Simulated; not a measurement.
# GaNi2Hf, HSE06: a self-consistent calculation at fixed positions

Program: an electronic-structure code (development build), plane waves with its own PAW datasets. The cell matches entry 1523077 of the Crystallography Open Database, at 1.048 times its volume per atom.

## Input

Lengths are in Å, energies in eV and positions fractional. Keys for the starting density, mixing and convergence are left out.

```yaml
crystal:
  lattice:
    - [0.0, 3.069855, 3.069855]
    - [3.069855, 0.0, 3.069855]
    - [3.069855, 3.069855, 0.0]
  atoms:
    - { symbol: Ga, position: [0.0, 0.0, 0.0] }
    - { symbol: Ni, position: [0.25, 0.25, 0.25], spin: 2.0 }
    - { symbol: Ni, position: [0.75, 0.75, 0.75], spin: -2.0 }
    - { symbol: Hf, position: [0.5, 0.5, 0.5] }
kpoints:
  mp_grid: { grid: [5, 5, 5], shift: [0, 0, 0] }
magnetization:
  spin_polarized: true
scf:
  occupations: { method: cold, width: 0.063 }
hamiltonian:
  pseudopotentials: { kind: paw }
  xc: hse06
basis:
  ecutwfc: 420
```

## Result

- Free energy: -31182.7320 eV per cell, -7795.6830 eV per atom (its zero depends on the PAW datasets)
- Energy extrapolated to zero smearing: -31182.7320 eV per cell
- Valence electrons: 75
- k-points at the start of the run: 10
- Spin: collinear
- Total spin moment of the cell: about 1.2 μB

Electrons near each atom are the smooth valence density's integral over a sphere (radii in Å: Ga 1.40, Ni 1.38, Hf 1.40). The spheres may overlap, only waves up to 11 Å⁻¹ are summed, and the values aren't ionic charges. The spin moments are the program's own, from other spheres that don't overlap.

| Atom | Electrons | Spin moment, μB |
|---|---|---|
| Ga 1 | 12.26 | 0.03 |
| Ni 2 | 17.77 | 0.69 |
| Ni 3 | 17.77 | 0.69 |
| Hf 4 | 24.04 | -0.04 |

Long-wave Fourier components of the smooth valence density, as its integral over the cell times exp(-iG·r), in electrons:

| h k l | d, Å | Re | Im |
|---|---|---|---|
| 0 0 1 | 3.545 | -9.24 | 0.00 |
| 0 1 0 | 3.545 | -9.24 | 0.00 |
| 1 0 0 | 3.545 | -9.24 | 0.00 |
| 1 1 1 | 3.545 | -9.24 | 0.00 |
| 0 1 1 | 3.070 | -0.83 | 0.00 |
| 1 0 1 | 3.070 | -0.76 | 0.00 |
| 1 1 0 | 3.070 | -0.83 | 0.00 |
| 0 1 -1 | 2.171 | 42.9 | 0.00 |
| 1 0 -1 | 2.171 | 43.0 | 0.00 |
| 1 1 2 | 2.171 | 42.9 | 0.00 |
| 1 2 1 | 2.171 | 43.0 | 0.00 |
| 1 -1 0 | 2.171 | 42.9 | 0.00 |
| 2 1 1 | 2.171 | 42.9 | 0.00 |
| 0 1 2 | 1.851 | -4.50 | 0.00 |

This state isn't known to be the ground state.
